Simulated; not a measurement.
# Ru2Ni2Mg3, r2SCAN with spin-orbit coupling: a self-consistent calculation at fixed positions

Program: an electronic-structure code (development build), plane waves with its own PAW datasets. The cell is a known structure type with other elements put in, then strained and with its atoms displaced. It was generated, and needn't be a real material.

## Input

Lengths are in Å, energies in eV and positions fractional. Keys for the starting density, mixing and convergence are left out.

```yaml
crystal:
  lattice:
    - [3.731451, 0.159752, 0.034658]
    - [1.440066, -9.92947, 0.027296]
    - [-0.031866, 0.003439, -3.565071]
  atoms:
    - { symbol: Ru, position: [0.140671, 0.630692, 0.003118], spin: 2, spin_axis: [-0.51619, -0.71513, -0.47131] }
    - { symbol: Ru, position: [0.867549, 0.328394, 0.021703], spin: 2, spin_axis: [-0.51619, -0.71513, -0.47131] }
    - { symbol: Ni, position: [0.366256, 0.405879, 0.510979], spin: 2, spin_axis: [-0.51619, -0.71513, -0.47131] }
    - { symbol: Ni, position: [0.68238, 0.559275, 0.523545], spin: 2, spin_axis: [-0.51619, -0.71513, -0.47131] }
    - { symbol: Mg, position: [0.3252, 0.195693, 0.512179] }
    - { symbol: Mg, position: [0.55925, 0.856734, 0.594016] }
    - { symbol: Mg, position: [0.998201, 0.974231, 0.025052] }
kpoints:
  mp_grid: { grid: [5, 2, 5], shift: [0.0, 0.5, 0.0] }
magnetization:
  noncollinear: true
  spin_orbit: true
scf:
  occupations: { method: fermi_dirac, width: 0.0249 }
hamiltonian:
  pseudopotentials: { kind: paw_fr }
  xc: r2scan
basis:
  ecutwfc: 500
```

## Result

- Free energy: -29229.6864 eV per cell, -4175.6695 eV per atom (its zero depends on the PAW datasets)
- Energy extrapolated to zero smearing: -29229.6794 eV per cell
- Valence electrons: 98
- k-points at the start of the run: 50
- Spin: spinor wavefunctions
- Total spin moment of the cell: about (-2.9, -4.0, -2.7) μB

Electrons near each atom are the smooth valence density's integral over a sphere (radii in Å: Ru 1.40, Ni 1.38, Mg 1.40). The spheres may overlap, only waves up to 11 Å⁻¹ are summed, and the values aren't ionic charges. The spin moments are the program's own, under a smooth weight round each atom that overlaps its neighbours', so an atom can show some of a neighbour's spin and they needn't add up to the total.

| Atom | Electrons | Spin moment (x, y, z), μB |
|---|---|---|
| Ru 1 | 14.64 | -0.97, -1.34, -0.88 |
| Ru 2 | 14.79 | -0.81, -1.12, -0.74 |
| Ni 3 | 17.93 | -0.45, -0.63, -0.41 |
| Ni 4 | 17.73 | -0.54, -0.74, -0.49 |
| Mg 5 | 9.21 | 0.02, 0.02, 0.01 |
| Mg 6 | 8.89 | 0.01, 0.01, 0.01 |
| Mg 7 | 8.92 | 0.01, 0.01, 0.01 |

Long-wave Fourier components of the smooth valence density, as its integral over the cell times exp(-iG·r), in electrons:

| h k l | d, Å | Re | Im |
|---|---|---|---|
| 0 1 0 | 9.982 | -29.8 | -5.66 |
| 0 2 0 | 4.991 | 9.15 | 7.52 |
| 1 0 0 | 3.715 | -4.17 | -1.92 |
| 1 1 0 | 3.603 | 1.32 | -1.12 |
| 0 0 1 | 3.565 | -13.5 | 5.10 |
| 1 -1 0 | 3.372 | 13.6 | -2.62 |
| 0 1 -1 | 3.360 | 17.7 | 5.01 |
| 0 1 1 | 3.354 | 9.93 | 4.32 |
| 0 3 0 | 3.327 | 8.85 | 17.0 |
| 1 2 0 | 3.136 | -3.31 | -1.25 |
| 0 2 -1 | 2.905 | -5.54 | -4.27 |
| 0 2 1 | 2.896 | -8.98 | -3.87 |
| 1 -2 0 | 2.846 | 0.89 | 13.5 |
| 1 3 0 | 2.613 | 10.2 | 3.39 |

This state isn't known to be the ground state.
